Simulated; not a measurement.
# ThCl6Cs2, PBE: a self-consistent calculation at fixed positions

Program: an electronic-structure code (development build), plane waves with its own PAW datasets. The cell is disordered. It was generated, and needn't be a real material.

## Input

Lengths are in Å, energies in eV and positions fractional. Keys for the starting density, mixing and convergence are left out.

```yaml
crystal:
  lattice:
    - [6.829894, 0.41107, 0.102642]
    - [0.401449, 7.190242, -0.438954]
    - [-0.445835, 1.206395, 6.681054]
  atoms:
    - { symbol: Th, position: [0.731362, 0.117089, 0.923965] }
    - { symbol: Cl, position: [0.844231, 0.401667, 0.544689] }
    - { symbol: Cl, position: [0.845884, 0.054154, 0.474368] }
    - { symbol: Cl, position: [0.156119, 0.249099, 0.811914] }
    - { symbol: Cl, position: [0.464241, 0.560687, 0.450949] }
    - { symbol: Cl, position: [0.676948, 0.774959, 0.622006] }
    - { symbol: Cl, position: [0.847631, 0.519308, 0.058026] }
    - { symbol: Cs, position: [0.325175, 0.122499, 0.359645] }
    - { symbol: Cs, position: [0.308572, 0.668829, 0.946998] }
kpoints:
  mp_grid: { grid: [3, 3, 3], shift: [0.5, 0.5, 0.5] }
magnetization:
  spin_polarized: false
scf:
  occupations: { method: fermi_dirac }
  lower_state_search: "off"
hamiltonian:
  pseudopotentials: { kind: paw }
  xc: pbe
basis:
  ecutwfc: 420
```

## Result

- Free energy: -31058.5197 eV per cell, -3450.9466 eV per atom (its zero depends on the PAW datasets)
- Energy extrapolated to zero smearing: -31058.3271 eV per cell
- Valence electrons: 72
- k-points at the start of the run: 14
- Spin: not polarised

Electrons near each atom are the smooth valence density's integral over a sphere (radii in Å: Th 1.40, Cl 1.28, Cs 1.40). The spheres may overlap, only waves up to 11 Å⁻¹ are summed, and the values aren't ionic charges.

| Atom | Electrons |
|---|---|
| Th 1 | 8.35 |
| Cl 2 | 6.11 |
| Cl 3 | 6.15 |
| Cl 4 | 6.12 |
| Cl 5 | 6.17 |
| Cl 6 | 6.13 |
| Cl 7 | 6.13 |
| Cs 8 | 6.68 |
| Cs 9 | 6.68 |

Long-wave Fourier components of the smooth valence density, as its integral over the cell times exp(-iG·r), in electrons:

| h k l | d, Å | Re | Im |
|---|---|---|---|
| 0 1 0 | 7.117 | -2.16 | -7.56 |
| 1 0 0 | 6.788 | -1.46 | 10.6 |
| 0 0 1 | 6.750 | -4.38 | 7.71 |
| 1 1 0 | 5.236 | 1.04 | -7.33 |
| 0 1 1 | 5.217 | -1.96 | 1.03 |
| 1 0 -1 | 4.920 | 8.03 | -7.05 |
| 1 0 1 | 4.663 | 0.11 | -1.17 |
| 1 -1 0 | 4.642 | -0.02 | 11.2 |
| 0 1 -1 | 4.631 | -2.44 | -0.32 |
| 1 1 1 | 4.232 | 0.68 | 3.85 |
| 1 1 -1 | 4.048 | 0.19 | 6.25 |
| 1 -1 -1 | 4.047 | -1.40 | -1.48 |
| 1 -1 1 | 3.636 | -19.7 | -0.61 |
| 0 2 0 | 3.558 | 2.26 | -14.0 |

This state isn't known to be the ground state.
